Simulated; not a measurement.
# Er2B2N2, a composed functional: a self-consistent calculation at fixed positions

Program: an electronic-structure code (development build), plane waves with its own PAW datasets. The cell is a known structure type with other elements put in, at an estimated volume. It was generated, and needn't be a real material.

## Input

Lengths are in Å, energies in eV and positions fractional. Keys for the starting density, mixing and convergence are left out.

```yaml
crystal:
  lattice:
    - [3.649557, 0.0, 0.0]
    - [1.824779, -6.019973, 0.0]
    - [0.0, 0.0, -3.385188]
  atoms:
    - { symbol: Er, position: [0.1386, 0.7228, 0.75] }
    - { symbol: Er, position: [0.8614, 0.2772, 0.25] }
    - { symbol: B, position: [0.4624, 0.0752, 0.75] }
    - { symbol: B, position: [0.5376, 0.9248, 0.25] }
    - { symbol: "N", position: [0.3357, 0.3286, 0.75] }
    - { symbol: "N", position: [0.6643, 0.6714, 0.25] }
kpoints:
  mp_grid: { grid: [5, 3, 5], shift: [0.5, 0.0, 0.0] }
magnetization:
  spin_polarized: false
scf:
  occupations: { method: fermi_dirac }
  lower_state_search: "off"
hamiltonian:
  pseudopotentials: { kind: paw }
  xc:
    exchange: { pbe: { weight: 1.0, kappa: 1.254, mu: 0.1598 } }
    correlation: { pbe: { weight: 1.0, beta: 0.0794 } }
basis:
  ecutwfc: 420
```

## Result

- Free energy: -25087.2419 eV per cell, -4181.2070 eV per atom (its zero depends on the PAW datasets)
- Energy extrapolated to zero smearing: -25086.7634 eV per cell
- Valence electrons: 60
- k-points at the start of the run: 24
- Spin: not polarised

Electrons near each atom are the smooth valence density's integral over a sphere (radii in Å: Er 1.40, B 1.15, N 1.02). The spheres may overlap, only waves up to 11 Å⁻¹ are summed, and the values aren't ionic charges.

| Atom | Electrons |
|---|---|
| Er 1 | 20.10 |
| Er 2 | 20.10 |
| B 3 | 3.24 |
| B 4 | 3.24 |
| N 5 | 4.94 |
| N 6 | 4.94 |

Long-wave Fourier components of the smooth valence density, as its integral over the cell times exp(-iG·r), in electrons:

| h k l | d, Å | Re | Im |
|---|---|---|---|
| 0 1 0 | 6.020 | -6.56 | 0.00 |
| 1 1 0 | 3.493 | 13.4 | 0.00 |
| 1 0 0 | 3.493 | 13.4 | 0.00 |
| 0 2 0 | 3.010 | -29.4 | 0.00 |
| 0 1 1 | 2.951 | -21.3 | 0.00 |
| 0 1 -1 | 2.951 | 21.3 | 0.00 |
| 1 2 0 | 2.700 | -18.7 | 0.00 |
| 1 -1 0 | 2.700 | -18.7 | 0.00 |
| 1 0 1 | 2.431 | 24.2 | 0.00 |
| 1 0 -1 | 2.431 | -24.2 | 0.00 |
| 1 1 1 | 2.431 | -24.2 | 0.00 |
| 1 1 -1 | 2.431 | 24.2 | 0.00 |
| 0 2 1 | 2.249 | 4.66 | 0.00 |
| 0 2 -1 | 2.249 | -4.66 | 0.00 |

This state isn't known to be the ground state.
